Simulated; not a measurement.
# Yb2Cl2O4H4, PBE: a self-consistent calculation at fixed positions

Program: an electronic-structure code (development build), plane waves with its own PAW datasets. The cell is strained, with displaced atoms. It was generated, and needn't be a real material.

## Input

Lengths are in Å, energies in eV and positions fractional. Keys for the starting density, mixing and convergence are left out.

```yaml
crystal:
  lattice:
    - [6.169546, 0.220462, 0.076437]
    - [0.12592, 3.539931, 0.07363]
    - [-1.65717, 0.069689, 6.698754]
  atoms:
    - { symbol: Yb, position: [0.27671, 0.236044, 0.10326] }
    - { symbol: Yb, position: [0.712057, 0.75178, 0.891706] }
    - { symbol: Cl, position: [0.223113, 0.769146, 0.418643] }
    - { symbol: Cl, position: [0.784927, 0.245597, 0.58086] }
    - { symbol: O, position: [0.101447, 0.761744, 0.908326] }
    - { symbol: O, position: [0.891197, 0.251149, 0.081616] }
    - { symbol: H, position: [0.136945, 0.740631, 0.779609] }
    - { symbol: H, position: [0.871763, 0.239079, 0.231164] }
    - { symbol: O, position: [0.539323, 0.752827, 0.168576] }
    - { symbol: O, position: [0.461818, 0.258217, 0.840792] }
    - { symbol: H, position: [0.640862, 0.76146, 0.304075] }
    - { symbol: H, position: [0.340181, 0.232735, 0.703037] }
kpoints:
  mp_grid: { grid: [3, 5, 3], shift: [0.5, 0.5, 0.0] }
magnetization:
  spin_polarized: false
scf:
  occupations: { method: gaussian, width: 0.012 }
  lower_state_search: "off"
hamiltonian:
  pseudopotentials: { kind: paw }
  xc: pbe
basis:
  ecutwfc: 420
```

## Result

- Free energy: -32092.8758 eV per cell, -2674.4063 eV per atom (its zero depends on the PAW datasets)
- Energy extrapolated to zero smearing: -32092.8746 eV per cell
- Valence electrons: 90
- k-points at the start of the run: 23
- Spin: not polarised

Electrons near each atom are the smooth valence density's integral over a sphere (radii in Å: Yb 1.40, Cl 1.28, O 0.95, H 0.66). The spheres may overlap, only waves up to 11 Å⁻¹ are summed, and the values aren't ionic charges.

| Atom | Electrons |
|---|---|
| Yb 1 | 22.01 |
| Yb 2 | 22.00 |
| Cl 3 | 6.21 |
| Cl 4 | 6.20 |
| O 5 | 5.87 |
| O 6 | 5.79 |
| H 7 | 1.06 |
| H 8 | 0.83 |
| O 9 | 5.83 |
| O 10 | 5.78 |
| H 11 | 0.96 |
| H 12 | 0.80 |

Long-wave Fourier components of the smooth valence density, as its integral over the cell times exp(-iG·r), in electrons:

| h k l | d, Å | Re | Im |
|---|---|---|---|
| 0 0 1 | 6.715 | 38.8 | 0.65 |
| 1 0 0 | 5.993 | -8.13 | -0.19 |
| 1 0 -1 | 5.090 | 16.0 | -0.08 |
| 1 0 1 | 4.035 | -25.5 | -0.66 |
| 0 1 0 | 3.531 | 2.66 | 0.05 |
| 0 0 2 | 3.357 | 10.7 | 0.94 |
| 1 0 -2 | 3.267 | 25.7 | 0.51 |
| 0 1 1 | 3.177 | -12.9 | -1.69 |
| 1 1 0 | 3.152 | -21.9 | -3.03 |
| 0 1 -1 | 3.076 | 14.7 | 0.44 |
| 2 0 -1 | 3.006 | -19.5 | -1.83 |
| 2 0 0 | 2.997 | -26.6 | -1.81 |
| 1 1 -1 | 2.953 | -18.1 | -1.53 |
| 1 -1 0 | 2.943 | 21.7 | -0.42 |

This state isn't known to be the ground state.
